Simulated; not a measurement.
# Zn2O2Cd, a composed functional: a self-consistent calculation at fixed positions

Program: an electronic-structure code (development build), plane waves with its own PAW datasets. The cell is a crystal's, with a point defect. It was generated, and needn't be a real material.

## Input

Lengths are in Å, energies in eV and positions fractional. Keys for the starting density, mixing and convergence are left out.

```yaml
crystal:
  lattice:
    - [3.791048, -0.00167, 0.027339]
    - [-1.89697, 3.296051, 0.002468]
    - [0.043763, 0.029828, 6.041281]
  atoms:
    - { symbol: Zn, position: [0.249184, 0.611229, 0.99349] }
    - { symbol: Zn, position: [0.632533, 0.28893, 0.475151] }
    - { symbol: O, position: [0.259601, 0.587737, 0.381525] }
    - { symbol: O, position: [0.706432, 0.323627, 0.88326] }
    - { symbol: Cd, position: [0.024164, 0.033764, 0.759961] }
kpoints:
  mp_grid: { grid: [6, 6, 3], shift: [0.0, 0.0, 0.0] }
magnetization:
  spin_polarized: false
scf:
  occupations: { method: fermi_dirac }
  lower_state_search: "off"
hamiltonian:
  pseudopotentials: { kind: paw }
  xc:
    exchange: { pbe: { weight: 1.0, kappa: 0.725, mu: 0.1921 } }
    correlation: { pbe: { weight: 1.0, beta: 0.0692 } }
basis:
  ecutwfc: 420
```

## Result

- Free energy: -15967.1811 eV per cell, -3193.4362 eV per atom (its zero depends on the PAW datasets)
- Energy extrapolated to zero smearing: -15967.1584 eV per cell
- Valence electrons: 56
- k-points at the start of the run: 56
- Spin: not polarised

Electrons near each atom are the smooth valence density's integral over a sphere (radii in Å: Zn 1.40, O 0.95, Cd 1.40). The spheres may overlap, only waves up to 11 Å⁻¹ are summed, and the values aren't ionic charges.

| Atom | Electrons |
|---|---|
| Zn 1 | 11.46 |
| Zn 2 | 11.09 |
| O 3 | 5.45 |
| O 4 | 5.60 |
| Cd 5 | 18.98 |

Long-wave Fourier components of the smooth valence density, as its integral over the cell times exp(-iG·r), in electrons:

| h k l | d, Å | Re | Im |
|---|---|---|---|
| 0 0 1 | 6.041 | 1.23 | 16.5 |
| 0 1 0 | 3.295 | -1.06 | -7.61 |
| 1 -1 0 | 3.287 | -2.07 | 1.24 |
| 1 0 0 | 3.284 | 6.60 | -4.71 |
| 0 0 2 | 3.020 | 3.83 | 13.9 |
| 1 0 1 | 2.907 | 3.21 | 5.15 |
| 0 1 1 | 2.905 | 3.20 | 22.5 |
| 1 -1 1 | 2.897 | 1.59 | 20.8 |
| 0 1 -1 | 2.881 | -7.69 | -5.57 |
| 1 -1 -1 | 2.878 | -3.32 | -4.62 |
| 1 0 -1 | 2.865 | 8.02 | -21.0 |
| 1 0 2 | 2.243 | -15.6 | -1.59 |
| 0 1 2 | 2.237 | -14.3 | -4.07 |
| 1 -1 2 | 2.233 | -18.5 | -5.21 |

This state isn't known to be the ground state.
